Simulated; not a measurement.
# Fe2C2O6, RPBE: a self-consistent calculation at fixed positions

Program: an electronic-structure code (development build), plane waves with its own PAW datasets. The cell matches entry 9015962 of the Crystallography Open Database, at 0.979 times its volume per atom.

## Input

Lengths are in Å, energies in eV and positions fractional. Keys for the starting density, mixing and convergence are left out.

```yaml
crystal:
  lattice:
    - [2.16641556, 1.2507823, 4.1898596]
    - [-2.16641556, 1.2507823, 4.1898596]
    - [0.0, -2.50156461, 4.1898596]
  atoms:
    - { symbol: Fe, position: [0.0, 0.0, 0.0] }
    - { symbol: Fe, position: [0.5, 0.5, 0.5] }
    - { symbol: C, position: [0.25, 0.25, 0.25] }
    - { symbol: C, position: [0.75, 0.75, 0.75] }
    - { symbol: O, position: [0.5383, 0.9617, 0.25] }
    - { symbol: O, position: [0.25, 0.5383, 0.9617] }
    - { symbol: O, position: [0.9617, 0.25, 0.5383] }
    - { symbol: O, position: [0.4617, 0.0383, 0.75] }
    - { symbol: O, position: [0.75, 0.4617, 0.0383] }
    - { symbol: O, position: [0.0383, 0.75, 0.4617] }
kpoints:
  mp_grid: { grid: [5, 5, 5], shift: [0.5, 0.5, 0.5] }
magnetization:
  spin_polarized: true
scf:
  occupations: { method: cold, width: 0.0917 }
hamiltonian:
  pseudopotentials: { kind: paw }
  xc: rpbe
basis:
  ecutwfc: 420
```

## Result

- Free energy: -12882.2201 eV per cell, -1288.2220 eV per atom (its zero depends on the PAW datasets)
- Energy extrapolated to zero smearing: -12882.2201 eV per cell
- Valence electrons: 76
- k-points at the start of the run: 19
- Spin: collinear, with every site's spin moment under 0.01 μB

Electrons near each atom are the smooth valence density's integral over a sphere (radii in Å: Fe 1.40, C 1.06, O 0.95). The spheres may overlap, only waves up to 11 Å⁻¹ are summed, and the values aren't ionic charges.

| Atom | Electrons |
|---|---|
| Fe 1 | 17.58 |
| Fe 2 | 17.58 |
| C 3 | 6.49 |
| C 4 | 6.49 |
| O 5 | 6.17 |
| O 6 | 6.17 |
| O 7 | 6.17 |
| O 8 | 6.17 |
| O 9 | 6.17 |
| O 10 | 6.17 |

Long-wave Fourier components of the smooth valence density, as its integral over the cell times exp(-iG·r), in electrons:

| h k l | d, Å | Re | Im |
|---|---|---|---|
| 0 1 1 | 3.222 | 14.5 | 0.00 |
| 1 0 1 | 3.222 | 14.5 | 0.00 |
| 1 1 0 | 3.222 | 14.5 | 0.00 |
| 1 1 2 | 2.409 | 26.9 | 0.00 |
| 1 2 1 | 2.409 | 26.9 | 0.00 |
| 2 1 1 | 2.409 | 26.9 | 0.00 |
| 0 1 -1 | 2.166 | 11.7 | 0.00 |
| 1 0 -1 | 2.166 | 11.7 | 0.00 |
| 1 -1 0 | 2.166 | 11.7 | 0.00 |
| 2 2 2 | 2.095 | -4.18 | 0.00 |
| 0 1 2 | 1.924 | -13.9 | 0.00 |
| 0 2 1 | 1.924 | 13.9 | 0.00 |
| 1 0 2 | 1.924 | 13.9 | 0.00 |
| 1 2 0 | 1.924 | -13.9 | 0.00 |

This state isn't known to be the ground state.
